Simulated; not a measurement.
# H2Se2Sm2, PBE: a self-consistent calculation at fixed positions

Program: an electronic-structure code (development build), plane waves with its own PAW datasets. The cell is a known structure type with other elements put in, at an estimated volume. It was generated, and needn't be a real material.

## Input

Lengths are in Å, energies in eV and positions fractional. Keys for the starting density, mixing and convergence are left out.

```yaml
crystal:
  lattice:
    - [1.88240675, 3.26042356, 0.0]
    - [-1.88240675, 3.26042356, 0.0]
    - [-1.88240675, 1.08680486, 9.20947659]
  atoms:
    - { symbol: H, position: [0.198, 0.604, 0.594] }
    - { symbol: H, position: [0.802, 0.396, 0.406] }
    - { symbol: Se, position: [0.3893, 0.2214, 0.1679] }
    - { symbol: Se, position: [0.6107, 0.7786, 0.8321] }
    - { symbol: Sm, position: [0.11723, 0.76554, 0.35169] }
    - { symbol: Sm, position: [0.88277, 0.23446, 0.64831] }
kpoints:
  mp_grid: { grid: [6, 6, 2], shift: [0.0, 0.0, 0.0] }
magnetization:
  spin_polarized: true
scf:
  occupations: { method: fermi_dirac }
hamiltonian:
  pseudopotentials: { kind: paw }
  xc: pbe
basis:
  ecutwfc: 420
```

## Result

- Free energy: -27462.9648 eV per cell, -4577.1608 eV per atom (its zero depends on the PAW datasets)
- Energy extrapolated to zero smearing: -27462.7520 eV per cell
- Valence electrons: 66
- k-points at the start of the run: 26
- Spin: collinear
- Total spin moment of the cell: about 10.1 μB

Electrons near each atom are the smooth valence density's integral over a sphere (radii in Å: H 0.66, Se 1.40, Sm 1.40). The spheres may overlap, only waves up to 11 Å⁻¹ are summed, and the values aren't ionic charges. The spin moments are the program's own, from other spheres that don't overlap.

| Atom | Electrons | Spin moment, μB |
|---|---|---|
| H 1 | 0.72 | -0.02 |
| H 2 | 0.72 | -0.02 |
| Se 3 | 15.07 | -0.29 |
| Se 4 | 15.07 | -0.29 |
| Sm 5 | 13.89 | 5.04 |
| Sm 6 | 13.89 | 5.04 |

Long-wave Fourier components of the smooth valence density, as its integral over the cell times exp(-iG·r), in electrons:

| h k l | d, Å | Re | Im |
|---|---|---|---|
| 0 0 1 | 9.210 | -4.03 | 0.00 |
| 0 0 2 | 4.605 | -20.1 | 0.00 |
| 0 1 1 | 3.238 | -3.22 | 0.00 |
| 1 1 0 | 3.238 | -3.22 | 0.00 |
| 1 0 0 | 3.238 | -3.22 | 0.00 |
| 0 1 0 | 3.173 | 4.57 | 0.00 |
| 1 1 1 | 3.173 | 4.57 | 0.00 |
| 1 0 -1 | 3.173 | 4.57 | 0.00 |
| 0 0 3 | 3.070 | -5.00 | 0.00 |
| 0 1 2 | 2.948 | -36.6 | 0.00 |
| 1 1 -1 | 2.948 | -36.6 | 0.00 |
| 1 0 1 | 2.948 | -36.6 | 0.00 |
| 0 1 -1 | 2.808 | 7.30 | 0.00 |
| 1 1 2 | 2.808 | 7.29 | 0.00 |

This state isn't known to be the ground state. An open f shell has many self-consistent states, and a run often ends in a higher one.
